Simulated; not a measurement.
# C2Ge2Sm, PBE: a self-consistent calculation at fixed positions

Program: an electronic-structure code (development build), plane waves with its own PAW datasets. The cell is a known structure type with other elements put in, then strained and with its atoms displaced. It was generated, and needn't be a real material.

## Input

Lengths are in Å, energies in eV and positions fractional. Keys for the starting density, mixing and convergence are left out.

```yaml
crystal:
  lattice:
    - [-0.007319, 3.970589, -0.0442]
    - [3.997934, -0.007319, 0.022161]
    - [1.967458, 2.037179, -5.05398]
  atoms:
    - { symbol: C, position: [0.748958, 0.235804, 0.499843] }
    - { symbol: C, position: [0.275861, 0.757021, 0.500234] }
    - { symbol: Ge, position: [0.332175, 0.348925, 0.250437] }
    - { symbol: Ge, position: [0.627921, 0.613247, 0.759455] }
    - { symbol: Sm, position: [0.015012, 0.999053, 0.007961] }
kpoints:
  mp_grid: { grid: [5, 5, 4], shift: [0.5, 0.5, 0.5] }
magnetization:
  spin_polarized: false
scf:
  occupations: { method: fermi_dirac }
  lower_state_search: "off"
hamiltonian:
  pseudopotentials: { kind: paw }
  xc: pbe
basis:
  ecutwfc: 420
```

## Result

- Free energy: -17326.3536 eV per cell, -3465.2707 eV per atom (its zero depends on the PAW datasets)
- Energy extrapolated to zero smearing: -17325.9799 eV per cell
- Valence electrons: 52
- k-points at the start of the run: 50
- Spin: not polarised

Electrons near each atom are the smooth valence density's integral over a sphere (radii in Å: C 1.06, Ge 1.40, Sm 1.40). The spheres may overlap, only waves up to 11 Å⁻¹ are summed, and the values aren't ionic charges.

| Atom | Electrons |
|---|---|
| C 1 | 3.34 |
| C 2 | 3.32 |
| Ge 3 | 13.02 |
| Ge 4 | 12.94 |
| Sm 5 | 13.77 |

Long-wave Fourier components of the smooth valence density, as its integral over the cell times exp(-iG·r), in electrons:

| h k l | d, Å | Re | Im |
|---|---|---|---|
| 0 0 1 | 5.042 | 6.52 | -0.65 |
| 0 1 0 | 3.730 | -3.67 | -1.67 |
| 1 0 1 | 3.722 | -6.78 | -3.21 |
| 0 1 1 | 3.702 | -6.24 | -1.90 |
| 1 0 0 | 3.666 | -2.97 | -2.55 |
| 1 -1 0 | 2.822 | 22.3 | -0.26 |
| 1 1 1 | 2.812 | 21.5 | 2.94 |
| 1 0 2 | 2.594 | 16.6 | -0.83 |
| 0 1 -1 | 2.587 | 19.6 | 2.28 |
| 0 1 2 | 2.559 | 18.5 | -0.09 |
| 1 0 -1 | 2.538 | 20.9 | 1.73 |
| 0 0 2 | 2.521 | -6.46 | 0.34 |
| 1 -1 1 | 2.487 | 12.7 | -1.48 |
| 1 1 2 | 2.464 | 14.4 | -0.73 |

This state isn't known to be the ground state.
